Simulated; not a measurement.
# HoCo3, PBE +U: a self-consistent calculation at fixed positions

Program: an electronic-structure code (development build), plane waves with its own PAW datasets. The cell is a known structure type with other elements put in, at an estimated volume. It was generated, and needn't be a real material.

## Input

Lengths are in Å, energies in eV and positions fractional. Keys for the starting density, mixing and convergence are left out.

```yaml
crystal:
  lattice:
    - [3.80623552, 0.0, 0.0]
    - [0.0, 3.80623552, 0.0]
    - [0.0, 0.0, 3.80623552]
  atoms:
    - { symbol: Ho, position: [0.0, 0.0, 0.0] }
    - { symbol: Co, position: [0.0, 0.5, 0.5] }
    - { symbol: Co, position: [0.5, 0.0, 0.5] }
    - { symbol: Co, position: [0.5, 0.5, 0.0] }
kpoints:
  mp_grid: { grid: [5, 5, 5], shift: [0.0, 0.0, 0.0] }
magnetization:
  spin_polarized: true
scf:
  occupations: { method: cold, width: 0.0219 }
hamiltonian:
  pseudopotentials: { kind: paw }
  xc: pbe
  hubbard:
    projectors: all-electron-ortho-atomic
    sites:
      - { species: Co, l: d, u_eff: 2.17 }
      - { species: Ho, l: f, u_eff: 6.24 }
basis:
  ecutwfc: 420
```

## Result

- Free energy: -26692.2805 eV per cell, -6673.0701 eV per atom (its zero depends on the PAW datasets)
- Energy extrapolated to zero smearing: -26692.2804 eV per cell
- Valence electrons: 72
- k-points at the start of the run: 63 (the crystal's symmetry wasn't imposed)
- Spin: collinear
- Total spin moment of the cell: about -0.6 μB

Electrons near each atom are the smooth valence density's integral over a sphere (radii in Å: Ho 1.40, Co 1.39). The spheres may overlap, only waves up to 11 Å⁻¹ are summed, and the values aren't ionic charges. The spin moments are the program's own, from other spheres that don't overlap.

| Atom | Electrons | Spin moment, μB |
|---|---|---|
| Ho 1 | 19.39 | -4.19 |
| Co 2 | 16.81 | 1.36 |
| Co 3 | 16.81 | 1.36 |
| Co 4 | 16.81 | 1.36 |

Long-wave Fourier components of the smooth valence density, as its integral over the cell times exp(-iG·r), in electrons:

| h k l | d, Å | Re | Im |
|---|---|---|---|
| 0 0 1 | 3.806 | 1.56 | 0.00 |
| 0 1 0 | 3.806 | 1.56 | 0.00 |
| 1 0 0 | 3.806 | 1.56 | 0.00 |
| 0 1 1 | 2.691 | 0.48 | 0.00 |
| 0 1 -1 | 2.691 | 0.48 | 0.00 |
| 1 0 1 | 2.691 | 0.48 | 0.00 |
| 1 0 -1 | 2.691 | 0.48 | 0.00 |
| 1 1 0 | 2.691 | 0.48 | 0.00 |
| 1 -1 0 | 2.691 | 0.48 | 0.00 |
| 1 1 1 | 2.197 | 41.2 | 0.00 |
| 1 1 -1 | 2.197 | 41.2 | 0.00 |
| 1 -1 1 | 2.197 | 41.2 | 0.00 |
| 1 -1 -1 | 2.197 | 41.2 | 0.00 |
| 0 0 2 | 1.903 | 36.1 | 0.00 |

A later search on this cell and these settings reached a lower state, so the state above isn't the ground state. An open f shell has many self-consistent states, and a run often ends in a higher one.
